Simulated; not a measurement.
# Pb3Gd, a composed functional: a self-consistent calculation at fixed positions

Program: an electronic-structure code (development build), plane waves with its own PAW datasets. The cell is a crystal's, with a point defect. It was generated, and needn't be a real material.

## Input

Lengths are in Å, energies in eV and positions fractional. Keys for the starting density, mixing and convergence are left out.

```yaml
crystal:
  lattice:
    - [4.684365, 0.005406, -0.003129]
    - [0.005406, 4.662242, 0.007917]
    - [-0.003129, 0.007917, 4.668058]
  atoms:
    - { symbol: Pb, position: [0.024152, 0.038215, 0.990035] }
    - { symbol: Gd, position: [0.007288, 0.489136, 0.492128] }
    - { symbol: Pb, position: [0.494617, 0.005589, 0.50734] }
    - { symbol: Pb, position: [0.519866, 0.485556, 0.995816] }
kpoints:
  mp_grid: { grid: [4, 4, 4], shift: [0.5, 0.5, 0.5] }
magnetization:
  spin_polarized: false
scf:
  occupations: { method: fermi_dirac }
  lower_state_search: standard
hamiltonian:
  pseudopotentials: { kind: paw }
  xc: { exchange: r2scan, correlation: pbe }
basis:
  ecutwfc: 500
```

## Result

- Free energy: -45095.8253 eV per cell, -11273.9563 eV per atom (its zero depends on the PAW datasets)
- Energy extrapolated to zero smearing: -45095.7903 eV per cell
- Valence electrons: 60
- k-points at the start of the run: 32
- Spin: not polarised

Electrons near each atom are the smooth valence density's integral over a sphere (radii in Å: Pb 1.40, Gd 1.40). The spheres may overlap, only waves up to 11 Å⁻¹ are summed, and the values aren't ionic charges.

| Atom | Electrons |
|---|---|
| Pb 1 | 12.17 |
| Gd 2 | 15.93 |
| Pb 3 | 12.15 |
| Pb 4 | 12.16 |

Long-wave Fourier components of the smooth valence density, as the integral over the cell of the density times exp(-iG·r), in electrons:

| h k l | d, Å | Re | Im |
|---|---|---|---|
| 1 0 0 | 4.684 | 3.41 | -1.27 |
| 0 0 1 | 4.668 | -3.44 | 0.72 |
| 0 1 0 | 4.662 | -3.68 | -4.77 |
| 1 0 -1 | 3.309 | -3.15 | 1.22 |
| 1 1 0 | 3.308 | -3.70 | -3.71 |
| 0 1 1 | 3.304 | 2.95 | -0.39 |
| 1 0 1 | 3.304 | -3.06 | -0.06 |
| 1 -1 0 | 3.301 | -3.19 | -0.28 |
| 0 1 -1 | 3.293 | 2.71 | -2.82 |
| 1 1 1 | 2.701 | 29.2 | -1.82 |
| 1 -1 -1 | 2.699 | 29.2 | -2.23 |
| 1 1 -1 | 2.697 | 28.8 | -3.27 |
| 1 -1 1 | 2.691 | 29.2 | -0.73 |
| 2 0 0 | 2.342 | 24.2 | -3.40 |

This state isn't known to be the ground state. Spin polarisation was switched off, and a magnetic state may lie much lower.
